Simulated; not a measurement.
# Se6Cu6YB6, a composed functional: a self-consistent calculation at fixed positions

Program: an electronic-structure code (development build), plane waves with its own PAW datasets. The cell is a stack of two films. It was generated, and needn't be a real material.

## Input

Lengths are in Å, energies in eV and positions fractional. Keys for the starting density, mixing and convergence are left out.

```yaml
crystal:
  lattice:
    - [3.575444, 0.027327, 0.02528]
    - [0.027327, 3.657427, 0.054256]
    - [0.147754, 0.317112, 21.480223]
  atoms:
    - { symbol: Se, position: [0.705307, 0.752588, 0.09195] }
    - { symbol: Se, position: [0.707324, 0.758678, 0.215255] }
    - { symbol: Se, position: [0.710954, 0.755756, 0.33956] }
    - { symbol: Se, position: [0.714799, 0.760004, 0.463223] }
    - { symbol: Se, position: [0.718504, 0.756689, 0.586673] }
    - { symbol: Se, position: [0.714307, 0.758621, 0.709072] }
    - { symbol: Cu, position: [0.209994, 0.259796, 0.031334] }
    - { symbol: Cu, position: [0.214472, 0.253952, 0.154856] }
    - { symbol: Cu, position: [0.21284, 0.261646, 0.277061] }
    - { symbol: Cu, position: [0.201889, 0.264263, 0.402231] }
    - { symbol: Cu, position: [0.217706, 0.260211, 0.523742] }
    - { symbol: Cu, position: [0.208049, 0.259609, 0.646898] }
    - { symbol: "Y", position: [0.21037, 0.639838, 0.840856] }
    - { symbol: B, position: [0.70839, 0.853633, 0.957923] }
    - { symbol: B, position: [0.716845, 0.436756, 0.955606] }
    - { symbol: B, position: [0.709923, 0.13649, 0.889802] }
    - { symbol: B, position: [0.711336, 0.135488, 0.793848] }
    - { symbol: B, position: [0.422012, 0.145171, 0.955388] }
    - { symbol: B, position: [0.008557, 0.145648, 0.955922] }
kpoints:
  mp_grid: { grid: [5, 5, 1], shift: [0.0, 0.5, 0.0] }
magnetization:
  spin_polarized: false
scf:
  occupations: { method: fermi_dirac }
  lower_state_search: "off"
hamiltonian:
  pseudopotentials: { kind: paw }
  xc: { exchange: rpbe, correlation: pbe }
basis:
  ecutwfc: 420
```

## Result

- Free energy: -77419.6489 eV per cell, -4074.7184 eV per atom (its zero depends on the PAW datasets)
- Energy extrapolated to zero smearing: -77419.4818 eV per cell
- Valence electrons: 239
- k-points at the start of the run: 13
- Spin: not polarised

Electrons near each atom are the smooth valence density's integral over a sphere (radii in Å: Se 1.40, Cu 1.40, Y 1.40, B 1.15). The spheres may overlap, only waves up to 11 Å⁻¹ are summed, and the values aren't ionic charges.

| Atom | Electrons |
|---|---|
| Se 1 | 14.86 |
| Se 2 | 14.87 |
| Se 3 | 14.90 |
| Se 4 | 14.88 |
| Se 5 | 14.91 |
| Se 6 | 14.89 |
| Cu 7 | 18.89 |
| Cu 8 | 18.22 |
| Cu 9 | 18.20 |
| Cu 10 | 18.21 |
| Cu 11 | 18.21 |
| Cu 12 | 18.14 |
| Y 13 | 8.88 |
| B 14 | 4.03 |
| B 15 | 4.04 |
| B 16 | 3.23 |
| B 17 | 2.45 |
| B 18 | 4.44 |
| B 19 | 4.36 |

Long-wave Fourier components of the smooth valence density, as its integral over the cell times exp(-iG·r), in electrons:

| h k l | d, Å | Re | Im |
|---|---|---|---|
| 0 0 1 | 21.472 | -24.0 | -31.5 |
| 0 0 2 | 10.736 | 8.40 | -25.6 |
| 0 0 3 | 7.157 | 9.42 | -1.56 |
| 0 0 4 | 5.368 | -4.62 | 1.08 |
| 0 0 5 | 4.294 | -2.06 | -13.4 |
| 0 1 0 | 3.656 | -2.69 | -21.5 |
| 0 1 1 | 3.622 | -12.4 | -3.35 |
| 0 1 -1 | 3.587 | 14.7 | -3.40 |
| 0 0 6 | 3.579 | 11.6 | -7.45 |
| 1 0 0 | 3.575 | 5.84 | -21.2 |
| 1 0 1 | 3.534 | -11.4 | -3.39 |
| 1 0 -1 | 3.519 | 9.18 | -0.37 |
| 0 1 2 | 3.492 | -3.98 | -19.2 |
| 0 1 -2 | 3.430 | 6.15 | -16.4 |

This state isn't known to be the ground state.
